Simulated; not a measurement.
# La4Pb2Zn10, a composed functional: a self-consistent calculation at fixed positions

Program: an electronic-structure code (development build), plane waves with its own PAW datasets. The cell is disordered. It was generated, and needn't be a real material.

## Input

Lengths are in Å, energies in eV and positions fractional. Keys for the starting density, mixing and convergence are left out.

```yaml
crystal:
  lattice:
    - [7.571588, -1.742422, -0.737232]
    - [0.600336, 6.263403, 0.854796]
    - [0.519946, 0.366214, 8.081712]
  atoms:
    - { symbol: La, position: [0.243299, 0.064554, 0.5531] }
    - { symbol: La, position: [0.739783, 0.566676, 0.099794] }
    - { symbol: La, position: [0.784849, 0.71086, 0.653986] }
    - { symbol: La, position: [0.880511, 0.053109, 0.25841] }
    - { symbol: Pb, position: [0.400629, 0.778982, 0.162797] }
    - { symbol: Pb, position: [0.378981, 0.419285, 0.813926] }
    - { symbol: Zn, position: [0.643816, 0.147282, 0.529461] }
    - { symbol: Zn, position: [0.012533, 0.589574, 0.388314] }
    - { symbol: Zn, position: [0.480167, 0.173119, 0.245598] }
    - { symbol: Zn, position: [0.144781, 0.452077, 0.146853] }
    - { symbol: Zn, position: [0.495752, 0.861732, 0.835821] }
    - { symbol: Zn, position: [0.329743, 0.622842, 0.49239] }
    - { symbol: Zn, position: [0.675643, 0.236396, 0.827397] }
    - { symbol: Zn, position: [0.048806, 0.385385, 0.690401] }
    - { symbol: Zn, position: [0.159286, 0.702223, 0.860527] }
    - { symbol: Zn, position: [0.939114, 0.030118, 0.887024] }
kpoints:
  mp_grid: { grid: [3, 3, 3], shift: [0.0, 0.5, 0.0] }
magnetization:
  spin_polarized: false
scf:
  occupations: { method: fermi_dirac }
  lower_state_search: "off"
hamiltonian:
  pseudopotentials: { kind: paw }
  xc: { exchange: r2scan, correlation: pbesol }
basis:
  ecutwfc: 500
```

## Result

- Free energy: -82275.0891 eV per cell, -5142.1931 eV per atom (its zero depends on the PAW datasets)
- Energy extrapolated to zero smearing: -82274.9384 eV per cell
- Valence electrons: 192
- k-points at the start of the run: 14
- Spin: not polarised

Electrons near each atom are the smooth valence density's integral over a sphere (radii in Å: La 1.40, Pb 1.40, Zn 1.40). The spheres may overlap, only waves up to 11 Å⁻¹ are summed, and the values aren't ionic charges.

| Atom | Electrons |
|---|---|
| La 1 | 8.26 |
| La 2 | 8.21 |
| La 3 | 8.26 |
| La 4 | 8.26 |
| Pb 5 | 12.17 |
| Pb 6 | 12.16 |
| Zn 7 | 11.22 |
| Zn 8 | 11.31 |
| Zn 9 | 11.20 |
| Zn 10 | 11.23 |
| Zn 11 | 11.32 |
| Zn 12 | 11.22 |
| Zn 13 | 11.31 |
| Zn 14 | 11.32 |
| Zn 15 | 11.29 |
| Zn 16 | 11.19 |

Long-wave Fourier components of the smooth valence density, as its integral over the cell times exp(-iG·r), in electrons:

| h k l | d, Å | Re | Im |
|---|---|---|---|
| 0 0 1 | 7.966 | 3.40 | 17.0 |
| 1 0 0 | 7.725 | -5.22 | -11.9 |
| 0 1 0 | 6.183 | -10.9 | 1.83 |
| 1 0 -1 | 5.592 | 0.51 | 1.06 |
| 1 0 1 | 5.501 | -6.87 | 2.75 |
| 0 1 1 | 5.378 | 5.29 | 7.11 |
| 1 -1 0 | 5.183 | -33.9 | 21.1 |
| 1 -1 -1 | 4.708 | 14.2 | 1.73 |
| 1 1 0 | 4.536 | 1.73 | 26.4 |
| 0 1 -1 | 4.505 | -2.95 | 3.99 |
| 1 1 1 | 4.168 | 9.79 | 3.75 |
| 1 -1 1 | 4.053 | 0.93 | 12.8 |
| 0 0 2 | 3.983 | -21.9 | 10.5 |
| 2 0 0 | 3.863 | 11.1 | 0.77 |

This state isn't known to be the ground state.
